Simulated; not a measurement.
# P2SrNi2, a composed functional: a self-consistent calculation at fixed positions

Program: an electronic-structure code (development build), plane waves with its own PAW datasets. The cell is a known structure type with other elements put in, at an estimated volume. It was generated, and needn't be a real material.

## Input

Lengths are in Å, energies in eV and positions fractional. Keys for the starting density, mixing and convergence are left out.

```yaml
crystal:
  lattice:
    - [0.0, 3.987721, 0.0]
    - [3.987721, 0.0, 0.0]
    - [1.993861, 1.993861, -5.504993]
  atoms:
    - { symbol: P, position: [0.375, 0.375, 0.25] }
    - { symbol: P, position: [0.625, 0.625, 0.75] }
    - { symbol: Sr, position: [0.0, 0.0, 0.0] }
    - { symbol: Ni, position: [0.75, 0.25, 0.5], spin: 2.0 }
    - { symbol: Ni, position: [0.25, 0.75, 0.5], spin: 2.0 }
kpoints:
  mp_grid: { grid: [3, 3, 2], shift: [0, 0, 0] }
magnetization:
  spin_polarized: true
scf:
  occupations: { method: fermi_dirac }
hamiltonian:
  pseudopotentials: { kind: paw }
  xc:
    exchange: pbe
    correlation: pbe
    exx: { coeff: 0.128, omega: 0.214 }
basis:
  ecutwfc: 420
```

## Result

The hybrid ran on the mesh above. Its free energy and density were then corrected to a 5×5×3 mesh, by adding the change that a PBE run showed between the two meshes.

- Free energy: -16737.8870 eV per cell, -3347.5774 eV per atom (its zero depends on the PAW datasets)
- Valence electrons: 56
- k-points at the start of the run: 8
- Spin: collinear
- Total spin moment of the cell: about 0.1 μB

Electrons near each atom are the smooth valence density's integral over a sphere (radii in Å: P 1.39, Sr 1.40, Ni 1.38). The spheres may overlap, only waves up to 11 Å⁻¹ are summed, and the values aren't ionic charges. The spin moments are the program's own, from other spheres that don't overlap.

| Atom | Electrons | Spin moment, μB |
|---|---|---|
| P 1 | 4.54 | 0.00 |
| P 2 | 4.54 | 0.00 |
| Sr 3 | 8.08 | 0.00 |
| Ni 4 | 17.62 | 0.04 |
| Ni 5 | 17.62 | 0.04 |

Long-wave Fourier components of the smooth valence density, as its integral over the cell times exp(-iG·r), in electrons:

| h k l | d, Å | Re | Im |
|---|---|---|---|
| 0 0 1 | 5.505 | -25.3 | 0.00 |
| 0 1 0 | 3.749 | 2.17 | 0.00 |
| 0 1 1 | 3.749 | 2.16 | 0.00 |
| 1 0 0 | 3.749 | 2.17 | 0.00 |
| 1 0 1 | 3.749 | 2.16 | 0.00 |
| 1 -1 0 | 2.820 | -19.2 | 0.00 |
| 1 1 1 | 2.820 | -19.2 | 0.00 |
| 0 0 2 | 2.752 | 27.3 | 0.00 |
| 0 1 -1 | 2.700 | 5.91 | 0.00 |
| 1 0 -1 | 2.700 | 5.91 | 0.00 |
| 0 1 2 | 2.700 | 5.90 | 0.00 |
| 1 0 2 | 2.700 | 5.90 | 0.00 |
| 1 -1 1 | 2.510 | 28.4 | 0.00 |
| 1 -1 -1 | 2.510 | 28.4 | 0.00 |

This state isn't known to be the ground state.
